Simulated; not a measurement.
# Sb4Nd2Ni4, PBE: a self-consistent calculation at fixed positions

Program: an electronic-structure code (development build), plane waves with its own PAW datasets. The cell is strained, with displaced atoms. It was generated, and needn't be a real material.

## Input

Lengths are in Å, energies in eV and positions fractional. Keys for the starting density, mixing and convergence are left out.

```yaml
crystal:
  lattice:
    - [-2.189359, 6.605958, 5.055102]
    - [4.381291, -0.016192, 0.02218]
    - [2.156975, 2.151497, -5.003465]
  atoms:
    - { symbol: Sb, position: [0.1665, 0.436504, 0.407853] }
    - { symbol: Sb, position: [0.681229, 0.381619, 0.916492] }
    - { symbol: Sb, position: [0.304928, 0.585638, 0.05356] }
    - { symbol: Sb, position: [0.813054, 0.695061, 0.544448] }
    - { symbol: Nd, position: [0.99838, 0.059264, 0.965177] }
    - { symbol: Nd, position: [0.468914, 0.95115, 0.505354] }
    - { symbol: Ni, position: [0.430992, 0.268122, 0.861372] }
    - { symbol: Ni, position: [0.865862, 0.198564, 0.384505] }
    - { symbol: Ni, position: [0.121234, 0.694932, 0.614915] }
    - { symbol: Ni, position: [0.620185, 0.770596, 0.119006] }
kpoints:
  mp_grid: { grid: [3, 5, 4], shift: [0.5, 0.0, 0.5] }
magnetization:
  spin_polarized: false
scf:
  occupations: { method: fermi_dirac }
  lower_state_search: "off"
hamiltonian:
  pseudopotentials: { kind: paw }
  xc: pbe
basis:
  ecutwfc: 420
```

## Result

- Free energy: -63956.0106 eV per cell, -6395.6011 eV per atom (its zero depends on the PAW datasets)
- Energy extrapolated to zero smearing: -63955.3736 eV per cell
- Valence electrons: 160
- k-points at the start of the run: 30
- Spin: not polarised

Electrons near each atom are the smooth valence density's integral over a sphere (radii in Å: Sb 1.40, Nd 1.40, Ni 1.38). The spheres may overlap, only waves up to 11 Å⁻¹ are summed, and the values aren't ionic charges.

| Atom | Electrons |
|---|---|
| Sb 1 | 13.66 |
| Sb 2 | 13.83 |
| Sb 3 | 13.43 |
| Sb 4 | 13.76 |
| Nd 5 | 11.57 |
| Nd 6 | 11.56 |
| Ni 7 | 18.11 |
| Ni 8 | 18.14 |
| Ni 9 | 18.12 |
| Ni 10 | 17.74 |

Long-wave Fourier components of the smooth valence density, as its integral over the cell times exp(-iG·r), in electrons:

| h k l | d, Å | Re | Im |
|---|---|---|---|
| 1 0 0 | 8.064 | -2.25 | 3.61 |
| 0 0 1 | 5.292 | -2.12 | 2.78 |
| 1 0 -1 | 5.027 | -42.7 | 5.97 |
| 2 0 0 | 4.032 | -1.66 | -3.17 |
| 0 1 0 | 4.031 | -14.5 | 3.53 |
| 1 -1 -1 | 4.001 | -14.6 | -2.19 |
| 1 0 1 | 3.997 | -21.4 | -1.88 |
| 1 -1 0 | 3.860 | -3.67 | 13.6 |
| 0 1 1 | 3.824 | 0.23 | -15.3 |
| 2 0 -1 | 3.671 | 6.13 | -17.2 |
| 1 1 0 | 3.396 | 2.92 | 14.6 |
| 2 -1 -1 | 3.384 | 13.1 | -11.7 |
| 2 -1 0 | 3.109 | -5.34 | 24.5 |
| 1 1 1 | 3.085 | -4.61 | -1.38 |

This state isn't known to be the ground state.
